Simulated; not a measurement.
# La4I2Os4, r2SCAN: a self-consistent calculation at fixed positions

Program: an electronic-structure code (development build), plane waves with its own PAW datasets. The cell is a known structure type with other elements put in, at an estimated volume. It was generated, and needn't be a real material.

## Input

Lengths are in Å, energies in eV and positions fractional. Keys for the starting density, mixing and convergence are left out.

```yaml
crystal:
  lattice:
    - [4.169137, 0.0, 0.0]
    - [-2.084569, 3.610582, 0.0]
    - [0.0, 0.0, 18.282675]
  atoms:
    - { symbol: La, position: [0.0, 0.0, 0.39078] }
    - { symbol: La, position: [0.0, 0.0, 0.89078] }
    - { symbol: La, position: [0.0, 0.0, 0.10922] }
    - { symbol: La, position: [0.0, 0.0, 0.60922] }
    - { symbol: I, position: [0.6667, 0.3333, 0.25] }
    - { symbol: I, position: [0.3334, 0.6667, 0.75] }
    - { symbol: Os, position: [0.6667, 0.3333, 0.50262] }
    - { symbol: Os, position: [0.3334, 0.6667, 0.00262] }
    - { symbol: Os, position: [0.6667, 0.3333, 0.99738] }
    - { symbol: Os, position: [0.3333, 0.6666, 0.49738] }
kpoints:
  mp_grid: { grid: [5, 5, 1], shift: [0.0, 0.0, 0.5] }
magnetization:
  spin_polarized: false
scf:
  occupations: { method: fermi_dirac }
  lower_state_search: "off"
hamiltonian:
  pseudopotentials: { kind: paw }
  xc: r2scan
basis:
  ecutwfc: 500
```

## Result

- Free energy: -85711.9647 eV per cell, -8571.1965 eV per atom (its zero depends on the PAW datasets)
- Energy extrapolated to zero smearing: -85711.7912 eV per cell
- Valence electrons: 142
- k-points at the start of the run: 13
- Spin: not polarised

Electrons near each atom are the smooth valence density's integral over a sphere (radii in Å: La 1.40, I 1.40, Os 1.40). The spheres may overlap, only waves up to 11 Å⁻¹ are summed, and the values aren't ionic charges.

| Atom | Electrons |
|---|---|
| La 1 | 8.26 |
| La 2 | 8.26 |
| La 3 | 8.26 |
| La 4 | 8.26 |
| I 5 | 15.16 |
| I 6 | 15.16 |
| Os 7 | 15.32 |
| Os 8 | 15.32 |
| Os 9 | 15.32 |
| Os 10 | 15.32 |

Long-wave Fourier components of the smooth valence density, as its integral over the cell times exp(-iG·r), in electrons:

| h k l | d, Å | Re | Im |
|---|---|---|---|
| 0 0 2 | 9.141 | 36.0 | 0.00 |
| 0 0 4 | 4.571 | 51.4 | 0.00 |
| 0 1 0 | 3.611 | -12.1 | 0.00 |
| 1 -1 0 | 3.611 | -12.2 | 0.01 |
| 1 0 0 | 3.611 | -12.2 | 0.01 |
| 0 1 1 | 3.542 | -19.3 | 0.00 |
| 0 1 -1 | 3.542 | 19.3 | 0.00 |
| 1 -1 1 | 3.542 | -19.3 | 0.01 |
| 1 -1 -1 | 3.542 | 19.3 | -0.01 |
| 1 0 1 | 3.542 | 19.3 | 0.00 |
| 1 0 -1 | 3.542 | -19.3 | 0.01 |
| 0 1 2 | 3.358 | -5.33 | 0.00 |
| 0 1 -2 | 3.358 | -5.33 | 0.00 |
| 1 -1 2 | 3.358 | -5.33 | 0.00 |

This state isn't known to be the ground state.
